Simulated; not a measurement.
# AgS9Pb6, PBE: a self-consistent calculation at fixed positions

Program: an electronic-structure code (development build), plane waves with its own PAW datasets. The cell is a known structure type with other elements put in, then strained and with its atoms displaced. It was generated, and needn't be a real material.

## Input

Lengths are in Å, energies in eV and positions fractional. Keys for the starting density, mixing and convergence are left out.

```yaml
crystal:
  lattice:
    - [0.054473, 4.113662, 0.036929]
    - [6.396803, -1.963593, -0.071698]
    - [1.897284, -0.107496, -14.75178]
  atoms:
    - { symbol: Ag, position: [0.528942, 0.995697, 0.489373] }
    - { symbol: S, position: [0.112769, 0.189002, 0.774706] }
    - { symbol: S, position: [0.895747, 0.799784, 0.229057] }
    - { symbol: S, position: [0.182492, 0.39586, 0.131076] }
    - { symbol: S, position: [0.770142, 0.570816, 0.873601] }
    - { symbol: Pb, position: [0.46824, 0.901672, 0.807374] }
    - { symbol: Pb, position: [0.572283, 0.109708, 0.184459] }
    - { symbol: Pb, position: [0.165016, 0.307979, 0.936779] }
    - { symbol: Pb, position: [0.858829, 0.686064, 0.067234] }
    - { symbol: S, position: [0.129465, 0.264188, 0.543868] }
    - { symbol: S, position: [0.859884, 0.728781, 0.471359] }
    - { symbol: S, position: [0.505677, 0.014981, 0.994955] }
    - { symbol: Pb, position: [0.282847, 0.52802, 0.380566] }
    - { symbol: Pb, position: [0.755317, 0.496538, 0.621755] }
    - { symbol: S, position: [0.383557, 0.786045, 0.654367] }
    - { symbol: S, position: [0.601778, 0.231236, 0.346509] }
kpoints:
  mp_grid: { grid: [5, 3, 2], shift: [0.0, 0.5, 0.0] }
magnetization:
  spin_polarized: false
scf:
  occupations: { method: fermi_dirac }
  lower_state_search: "off"
hamiltonian:
  pseudopotentials: { kind: paw }
  xc: pbe
basis:
  ecutwfc: 420
```

## Result

- Free energy: -87150.5240 eV per cell, -5446.9078 eV per atom (its zero depends on the PAW datasets)
- Energy extrapolated to zero smearing: -87150.3638 eV per cell
- Valence electrons: 157
- k-points at the start of the run: 16
- Spin: not polarised

Electrons near each atom are the smooth valence density's integral over a sphere (radii in Å: Ag 1.40, S 1.32, Pb 1.40). The spheres may overlap, only waves up to 11 Å⁻¹ are summed, and the values aren't ionic charges.

| Atom | Electrons |
|---|---|
| Ag 1 | 17.96 |
| S 2 | 5.21 |
| S 3 | 5.20 |
| S 4 | 5.25 |
| S 5 | 5.22 |
| Pb 6 | 11.95 |
| Pb 7 | 11.92 |
| Pb 8 | 11.96 |
| Pb 9 | 11.93 |
| S 10 | 5.16 |
| S 11 | 5.30 |
| S 12 | 5.22 |
| Pb 13 | 11.88 |
| Pb 14 | 11.94 |
| S 15 | 5.26 |
| S 16 | 5.26 |

Long-wave Fourier components of the smooth valence density, as its integral over the cell times exp(-iG·r), in electrons:

| h k l | d, Å | Re | Im |
|---|---|---|---|
| 0 0 1 | 14.734 | -5.68 | -0.55 |
| 0 0 2 | 7.367 | 18.2 | 0.71 |
| 0 1 0 | 6.363 | 4.12 | 0.05 |
| 0 1 1 | 6.154 | -4.66 | -3.59 |
| 0 1 -1 | 5.572 | 1.41 | -3.66 |
| 0 1 2 | 5.176 | 2.93 | 1.89 |
| 0 0 3 | 4.911 | -18.4 | -3.45 |
| 0 1 -2 | 4.521 | -7.05 | -1.89 |
| 0 1 3 | 4.172 | -17.1 | -3.48 |
| 1 0 0 | 3.947 | -19.6 | 4.52 |
| 1 -1 0 | 3.879 | -17.7 | 2.64 |
| 1 0 1 | 3.837 | 19.1 | -1.82 |
| 1 -1 -1 | 3.807 | 16.3 | -4.65 |
| 1 0 -1 | 3.790 | 12.0 | -2.63 |

This state isn't known to be the ground state.
